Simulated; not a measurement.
# Sb5P3, PBE: a self-consistent calculation at fixed positions

Program: an electronic-structure code (development build), plane waves with its own PAW datasets. The cell is a known structure type with other elements put in, at an estimated volume. It was generated, and needn't be a real material.

## Input

Lengths are in Å, energies in eV and positions fractional. Keys for the starting density, mixing and convergence are left out.

```yaml
crystal:
  lattice:
    - [0.0, 3.432618, 0.0]
    - [0.0, 0.0, 5.780274]
    - [8.454453, 1.716309, -2.890137]
  atoms:
    - { symbol: Sb, position: [0.1047, 0.9721, 0.7906] }
    - { symbol: Sb, position: [0.8953, 0.1815, 0.2094] }
    - { symbol: Sb, position: [0.5, 0.515, 0.0] }
    - { symbol: P, position: [0.6809, 0.7771, 0.6382] }
    - { symbol: P, position: [0.3191, 0.1389, 0.3618] }
    - { symbol: P, position: [0.0, 0.311, 0.0] }
    - { symbol: Sb, position: [0.7735, 0.9455, 0.453] }
    - { symbol: Sb, position: [0.2265, 0.4925, 0.547] }
kpoints:
  mp_grid: { grid: [5, 4, 2], shift: [0.0, 0.5, 0.0] }
magnetization:
  spin_polarized: false
scf:
  occupations: { method: fermi_dirac, width: 0.0742 }
  lower_state_search: "off"
hamiltonian:
  pseudopotentials: { kind: paw }
  xc: pbe
basis:
  ecutwfc: 420
```

## Result

- Free energy: -34670.9798 eV per cell, -4333.8725 eV per atom (its zero depends on the PAW datasets)
- Energy extrapolated to zero smearing: -34670.9453 eV per cell
- Valence electrons: 90
- k-points at the start of the run: 20
- Spin: not polarised

Electrons near each atom are the smooth valence density's integral over a sphere (radii in Å: Sb 1.40, P 1.39). The spheres may overlap, only waves up to 11 Å⁻¹ are summed, and the values aren't ionic charges.

| Atom | Electrons |
|---|---|
| Sb 1 | 13.77 |
| Sb 2 | 13.78 |
| Sb 3 | 13.80 |
| P 4 | 5.84 |
| P 5 | 5.84 |
| P 6 | 6.06 |
| Sb 7 | 13.71 |
| Sb 8 | 13.71 |

Long-wave Fourier components of the smooth valence density, as its integral over the cell times exp(-iG·r), in electrons:

| h k l | d, Å | Re | Im |
|---|---|---|---|
| 0 0 1 | 8.454 | -6.92 | 0.00 |
| 0 1 0 | 5.470 | 5.89 | -6.88 |
| 0 1 -1 | 5.470 | 5.89 | -6.87 |
| 0 0 2 | 4.227 | 12.1 | 0.00 |
| 0 1 1 | 4.035 | -22.8 | -8.14 |
| 0 1 -2 | 4.035 | -22.8 | -8.14 |
| 1 0 0 | 3.364 | 8.89 | 0.00 |
| 1 0 1 | 3.364 | 8.89 | 0.00 |
| 1 1 0 | 2.951 | 16.9 | 5.67 |
| 1 -1 1 | 2.951 | 16.9 | -5.66 |
| 1 0 2 | 2.932 | -18.0 | 0.01 |
| 1 0 -1 | 2.932 | -18.0 | 0.01 |
| 0 1 2 | 2.919 | -23.9 | 19.3 |
| 0 1 -3 | 2.919 | -24.0 | 19.3 |

This state isn't known to be the ground state.
